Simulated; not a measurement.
# Cr4Ce2Ti6, PBE +U: a self-consistent calculation at fixed positions

Program: an electronic-structure code (development build), plane waves with its own PAW datasets. The cell is a known structure type with other elements put in, at an estimated volume. It was generated, and needn't be a real material.

## Input

Lengths are in Å, energies in eV and positions fractional. Keys for the starting density, mixing and convergence are left out.

```yaml
crystal:
  lattice:
    - [2.55917995, 4.43263213, 0.0]
    - [-2.55917896, 4.43263213, 4.03455451]
    - [5.11835891, 0.0, 4.03455451]
  atoms:
    - { symbol: Cr, position: [0.0, 0.6667, 0.3333], spin: 3.0 }
    - { symbol: Cr, position: [0.5, 0.1667, 0.8333], spin: 3.0 }
    - { symbol: Cr, position: [0.49995, 0.83335, 0.16665], spin: 3.0 }
    - { symbol: Cr, position: [0.99995, 0.33335, 0.66665], spin: 3.0 }
    - { symbol: Ce, position: [0.0, 0.0, 0.0], spin: 1.0 }
    - { symbol: Ce, position: [0.5, 0.5, 0.5], spin: 1.0 }
    - { symbol: Ti, position: [0.0, 0.0, 0.5], spin: 1.0 }
    - { symbol: Ti, position: [0.5, 0.5, 0.0], spin: 1.0 }
    - { symbol: Ti, position: [0.25, 0.25, 0.25], spin: 1.0 }
    - { symbol: Ti, position: [0.75, 0.75, 0.75], spin: 1.0 }
    - { symbol: Ti, position: [0.0, 0.5, 0.0], spin: 1.0 }
    - { symbol: Ti, position: [0.5, 0.0, 0.5], spin: 1.0 }
kpoints:
  mp_grid: { grid: [4, 3, 3], shift: [0.0, 0.5, 0.5] }
magnetization:
  spin_polarized: true
scf:
  occupations: { method: cold, width: 0.278 }
hamiltonian:
  pseudopotentials: { kind: paw }
  xc: pbe
  hubbard:
    projectors: all-electron-ortho-atomic
    sites:
      - { species: Ce, l: f, u_eff: 5.24 }
      - { species: Cr, l: d, u_eff: 4.36 }
      - { species: Ti, l: d, u_eff: 6.68 }
basis:
  ecutwfc: 420
```

## Result

- Free energy: -41603.0371 eV per cell, -3466.9198 eV per atom (its zero depends on the PAW datasets)
- Energy extrapolated to zero smearing: -41603.0410 eV per cell
- Valence electrons: 152
- k-points at the start of the run: 19 (the crystal's symmetry wasn't imposed)
- Spin: collinear
- Total spin moment of the cell: about -0.9 μB

Electrons near each atom are the smooth valence density's integral over a sphere (radii in Å: Cr 1.40, Ce 1.40, Ti 1.40). The spheres may overlap, only waves up to 11 Å⁻¹ are summed, and the values aren't ionic charges. The spin moments are the program's own, from other spheres that don't overlap.

| Atom | Electrons | Spin moment, μB |
|---|---|---|
| Cr 1 | 13.88 | 3.49 |
| Cr 2 | 13.87 | 3.51 |
| Cr 3 | 13.87 | 3.51 |
| Cr 4 | 13.88 | 3.49 |
| Ce 5 | 9.69 | -1.01 |
| Ce 6 | 9.68 | -0.99 |
| Ti 7 | 11.55 | -1.78 |
| Ti 8 | 11.55 | -1.78 |
| Ti 9 | 11.55 | -1.78 |
| Ti 10 | 11.55 | -1.78 |
| Ti 11 | 11.55 | -1.78 |
| Ti 12 | 11.55 | -1.78 |

Long-wave Fourier components of the smooth valence density, as its integral over the cell times exp(-iG·r), in electrons:

| h k l | d, Å | Re | Im |
|---|---|---|---|
| 1 1 0 | 4.433 | -26.6 | 0.00 |
| 1 0 1 | 4.433 | -26.6 | -0.01 |
| 0 1 -1 | 4.433 | -26.6 | 0.01 |
| 0 1 1 | 4.035 | 4.75 | 0.00 |
| 1 0 2 | 3.095 | 0.02 | 0.00 |
| 1 -1 1 | 3.095 | 0.02 | 0.00 |
| 1 0 -1 | 2.984 | 5.02 | 0.00 |
| 1 2 1 | 2.984 | 5.03 | 0.00 |
| 1 1 2 | 2.984 | 5.03 | -0.01 |
| 1 -1 0 | 2.984 | 5.00 | -0.01 |
| 0 2 0 | 2.984 | 5.02 | 0.01 |
| 0 0 2 | 2.984 | 5.02 | -0.01 |
| 0 1 -2 | 2.775 | 0.02 | 0.00 |
| 0 2 -1 | 2.775 | 0.02 | 0.00 |

This state isn't known to be the ground state. An open f shell has many self-consistent states, and a run often ends in a higher one.
